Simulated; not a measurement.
# Gd2As2, PBE with spin-orbit coupling: a self-consistent calculation at fixed positions

Program: an electronic-structure code (development build), plane waves with its own PAW datasets. The cell is strained, with displaced atoms. It was generated, and needn't be a real material.

## Input

Lengths are in Å, energies in eV and positions fractional. Keys for the starting density, mixing and convergence are left out.

```yaml
crystal:
  lattice:
    - [-2.908815, -0.002976, 2.936013]
    - [2.889778, 0.004125, 2.916976]
    - [0.0071, 5.881594, 0.001149]
  atoms:
    - { symbol: Gd, position: [0.030733, 0.992201, 0.987682], spin: 7, spin_axis: [0.00121, 1.0, 0.0002] }
    - { symbol: Gd, position: [0.479532, 0.527108, 0.486815], spin: 7, spin_axis: [0.00121, 1.0, 0.0002] }
    - { symbol: As, position: [0.02335, 0.024469, 0.498788] }
    - { symbol: As, position: [0.524309, 0.465596, 0.998631] }
kpoints:
  mp_grid: { grid: [4, 5, 3], shift: [0.0, 0.0, 0.5] }
magnetization:
  noncollinear: true
  spin_orbit: true
scf:
  occupations: { method: fermi_dirac, width: 0.0307 }
hamiltonian:
  pseudopotentials: { kind: paw_fr }
  xc: pbe
basis:
  ecutwfc: 420
```

## Result

- Free energy: -28403.1783 eV per cell, -7100.7946 eV per atom (its zero depends on the PAW datasets)
- Energy extrapolated to zero smearing: -28403.1776 eV per cell
- Valence electrons: 66
- k-points at the start of the run: 60
- Spin: spinor wavefunctions
- Total spin moment of the cell: about (0.0, 13.9, 0.0) μB

Electrons near each atom are the smooth valence density's integral over a sphere (radii in Å: Gd 1.40, As 1.40). The spheres may overlap, only waves up to 11 Å⁻¹ are summed, and the values aren't ionic charges. The spin moments are the program's own, under a smooth weight round each atom that overlaps its neighbours', so an atom can show some of a neighbour's spin and they needn't add up to the total.

| Atom | Electrons | Spin moment (x, y, z), μB |
|---|---|---|
| Gd 1 | 15.72 | 0.01, 6.60, 0.00 |
| Gd 2 | 15.72 | 0.01, 6.60, 0.00 |
| As 3 | 14.27 | 0.00, -0.03, 0.00 |
| As 4 | 14.25 | 0.00, -0.04, 0.00 |

Long-wave Fourier components of the smooth valence density, as the integral over the cell of the density times exp(-iG·r), in electrons:

| h k l | d, Å | Re | Im |
|---|---|---|---|
| 0 0 1 | 5.882 | 0.01 | -0.07 |
| 1 0 0 | 4.133 | -0.12 | -4.12 |
| 0 1 0 | 4.106 | 0.31 | -1.61 |
| 1 0 -1 | 3.384 | 0.85 | 0.91 |
| 1 0 1 | 3.379 | 0.89 | 4.19 |
| 0 1 1 | 3.370 | 1.25 | -0.40 |
| 0 1 -1 | 3.364 | 1.00 | -3.69 |
| 0 0 2 | 2.941 | 40.1 | 3.56 |
| 1 1 0 | 2.926 | 39.6 | -4.20 |
| 1 -1 0 | 2.899 | 38.5 | -2.97 |
| 1 1 1 | 2.620 | 0.35 | 2.33 |
| 1 1 -1 | 2.620 | 0.26 | 2.42 |
| 1 -1 -1 | 2.603 | -0.89 | -8.12 |
| 1 -1 1 | 2.598 | -0.05 | -8.17 |

This state isn't known to be the ground state.
